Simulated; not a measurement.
# Lu4Ni2, PBE +U with spin-orbit coupling: a self-consistent calculation at fixed positions

Program: an electronic-structure code (development build), plane waves with its own PAW datasets. The cell is a known structure type with other elements put in, at an estimated volume. It was generated, and needn't be a real material.

## Input

Lengths are in Å, energies in eV and positions fractional. Keys for the starting density, mixing and convergence are left out.

```yaml
crystal:
  lattice:
    - [1.784539, 3.090912, 0.0]
    - [-1.784539, 3.090912, 0.0]
    - [0.0, 0.0, 11.249988]
  atoms:
    - { symbol: Lu, position: [0.3333, 0.3334, 0.0] }
    - { symbol: Lu, position: [0.6666, 0.6667, 0.5] }
    - { symbol: Ni, position: [0.3333, 0.3334, 0.375], spin: 2, spin_axis: [0.0, 0.0, 1.0] }
    - { symbol: Ni, position: [0.6666, 0.6667, 0.875], spin: 2, spin_axis: [0.0, 0.0, 1.0] }
    - { symbol: Lu, position: [0.0, 0.0, 0.25] }
    - { symbol: Lu, position: [0.0, 0.0, 0.75] }
kpoints:
  mp_grid: { grid: [6, 6, 2], shift: [0.0, 0.0, 0.0] }
magnetization:
  noncollinear: true
  spin_orbit: true
scf:
  occupations: { method: fermi_dirac, width: 0.1017 }
hamiltonian:
  pseudopotentials: { kind: paw_fr }
  xc: pbe
  hubbard:
    projectors: all-electron-ortho-atomic
    sites: [{ species: Ni, l: d, u_eff: 6.19 }]
basis:
  ecutwfc: 420
```

## Result

- Free energy: -70672.5260 eV per cell, -11778.7543 eV per atom (its zero depends on the PAW datasets)
- Energy extrapolated to zero smearing: -70672.4384 eV per cell
- Valence electrons: 136
- k-points at the start of the run: 42
- Spin: spinor wavefunctions, with every site's spin moment under 0.01 μB

Electrons near each atom are the smooth valence density's integral over a sphere (radii in Å: Lu 1.40, Ni 1.38). The spheres may overlap, only waves up to 11 Å⁻¹ are summed, and the values aren't ionic charges.

| Atom | Electrons |
|---|---|
| Lu 1 | 23.08 |
| Lu 2 | 23.08 |
| Ni 3 | 18.30 |
| Ni 4 | 18.30 |
| Lu 5 | 23.08 |
| Lu 6 | 23.08 |

Eigenvalues of the Hubbard occupation matrices (spin and orbital together):

- Ni 3 3d: 0.88 0.88 0.89 0.89 0.89 0.89 0.94 0.94 0.94 0.94
- Ni 4 3d: 0.88 0.88 0.89 0.89 0.89 0.89 0.94 0.94 0.94 0.94

Long-wave Fourier components of the smooth valence density, as its integral over the cell times exp(-iG·r), in electrons:

| h k l | d, Å | Re | Im |
|---|---|---|---|
| 0 0 2 | 5.625 | 0.00 | 33.2 |
| 0 1 0 | 3.091 | 3.46 | 0.01 |
| 1 0 0 | 3.091 | 3.46 | -0.01 |
| 1 1 0 | 3.091 | 3.48 | 0.00 |
| 0 1 1 | 2.981 | -16.7 | -12.8 |
| 0 1 -1 | 2.981 | 16.7 | -12.8 |
| 1 0 1 | 2.981 | -16.7 | -12.8 |
| 1 0 -1 | 2.981 | 16.7 | -12.8 |
| 1 1 1 | 2.981 | 16.7 | 12.8 |
| 1 1 -1 | 2.981 | -16.7 | 12.8 |
| 0 0 4 | 2.812 | 39.5 | 0.02 |
| 0 1 2 | 2.709 | -48.3 | -12.9 |
| 0 1 -2 | 2.709 | -48.3 | 13.0 |
| 1 0 2 | 2.709 | -48.3 | -13.0 |

This state isn't known to be the ground state.
